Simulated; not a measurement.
# B3N6LiSr4In2ZnTe4, a composed functional: a self-consistent calculation at fixed positions

Program: an electronic-structure code (development build), plane waves with its own PAW datasets. The cell is a stack of two films. It was generated, and needn't be a real material.

## Input

Lengths are in Å, energies in eV and positions fractional. Keys for the starting density, mixing and convergence are left out.

```yaml
crystal:
  lattice:
    - [6.915665, -0.063336, -0.068605]
    - [-2.358761, 5.729743, -0.160127]
    - [-0.10898, -0.347397, 11.137486]
  atoms:
    - { symbol: B, position: [0.689719, 0.791891, 0.172364] }
    - { symbol: B, position: [0.163477, 0.264734, 0.156187] }
    - { symbol: B, position: [0.939856, 0.51277, 0.388165] }
    - { symbol: "N", position: [0.771494, 0.707215, 0.087685] }
    - { symbol: "N", position: [0.084117, 0.362912, 0.069949] }
    - { symbol: "N", position: [0.587104, 0.860813, 0.237442] }
    - { symbol: "N", position: [0.265938, 0.186714, 0.25195] }
    - { symbol: "N", position: [0.762581, 0.361418, 0.386556] }
    - { symbol: "N", position: [0.12124, 0.700291, 0.377314] }
    - { symbol: Li, position: [0.458611, 0.052467, 0.370256] }
    - { symbol: Sr, position: [0.172569, 0.784477, 0.158954] }
    - { symbol: Sr, position: [0.939187, 0.027791, 0.393871] }
    - { symbol: Sr, position: [0.701027, 0.29602, 0.15617] }
    - { symbol: Sr, position: [0.41256, 0.529093, 0.382312] }
    - { symbol: In, position: [0.942527, 0.440205, 0.846226] }
    - { symbol: In, position: [0.33615, 0.106688, 0.724934] }
    - { symbol: Zn, position: [0.697635, 0.817351, 0.587983] }
    - { symbol: Te, position: [0.017476, 0.235667, 0.650451] }
    - { symbol: Te, position: [0.413707, 0.922702, 0.532485] }
    - { symbol: Te, position: [0.200591, 0.811331, 0.906992] }
    - { symbol: Te, position: [0.59785, 0.535979, 0.775449] }
kpoints:
  mp_grid: { grid: [3, 3, 2], shift: [0.0, 0.5, 0.5] }
magnetization:
  spin_polarized: false
scf:
  occupations: { method: fermi_dirac }
  lower_state_search: "off"
hamiltonian:
  pseudopotentials: { kind: paw }
  xc: { exchange: { rpw86: 0.46, pbe: 0.54 }, correlation: pbe }
basis:
  ecutwfc: 420
```

## Result

- Free energy: -59830.6620 eV per cell, -2849.0791 eV per atom (its zero depends on the PAW datasets)
- Energy extrapolated to zero smearing: -59830.5463 eV per cell
- Valence electrons: 184
- k-points at the start of the run: 9
- Spin: not polarised

Electrons near each atom are the smooth valence density's integral over a sphere (radii in Å: B 1.15, N 1.02, Li 1.40, Sr 1.40, In 1.40, Zn 1.40, Te 1.40). The spheres may overlap, only waves up to 11 Å⁻¹ are summed, and the values aren't ionic charges.

| Atom | Electrons |
|---|---|
| B 1 | 5.17 |
| B 2 | 3.85 |
| B 3 | 4.88 |
| N 4 | 5.04 |
| N 5 | 4.94 |
| N 6 | 5.29 |
| N 7 | 4.99 |
| N 8 | 5.21 |
| N 9 | 5.08 |
| Li 10 | 3.72 |
| Sr 11 | 8.21 |
| Sr 12 | 8.12 |
| Sr 13 | 8.07 |
| Sr 14 | 8.22 |
| In 15 | 11.67 |
| In 16 | 11.70 |
| Zn 17 | 11.43 |
| Te 18 | 14.28 |
| Te 19 | 14.50 |
| Te 20 | 14.42 |
| Te 21 | 14.17 |

Long-wave Fourier components of the smooth valence density, as its integral over the cell times exp(-iG·r), in electrons:

| h k l | d, Å | Re | Im |
|---|---|---|---|
| 0 0 1 | 11.119 | -16.9 | 10.1 |
| 1 0 0 | 6.367 | 2.04 | -7.98 |
| 0 1 0 | 5.699 | 3.85 | 8.43 |
| 1 0 -1 | 5.629 | 13.5 | -4.98 |
| 0 0 2 | 5.559 | -17.4 | -1.69 |
| 1 -1 0 | 5.428 | -11.5 | -4.03 |
| 1 0 1 | 5.426 | 18.5 | -5.36 |
| 0 1 -1 | 5.208 | -26.2 | 7.78 |
| 0 1 1 | 4.946 | -15.7 | -0.03 |
| 1 -1 1 | 4.925 | -4.71 | -15.8 |
| 1 -1 -1 | 4.832 | -13.6 | -24.6 |
| 1 0 -2 | 4.279 | -4.58 | -7.17 |
| 0 1 -2 | 4.112 | 22.2 | 40.4 |
| 1 0 2 | 4.102 | 15.2 | 2.80 |

This state isn't known to be the ground state.
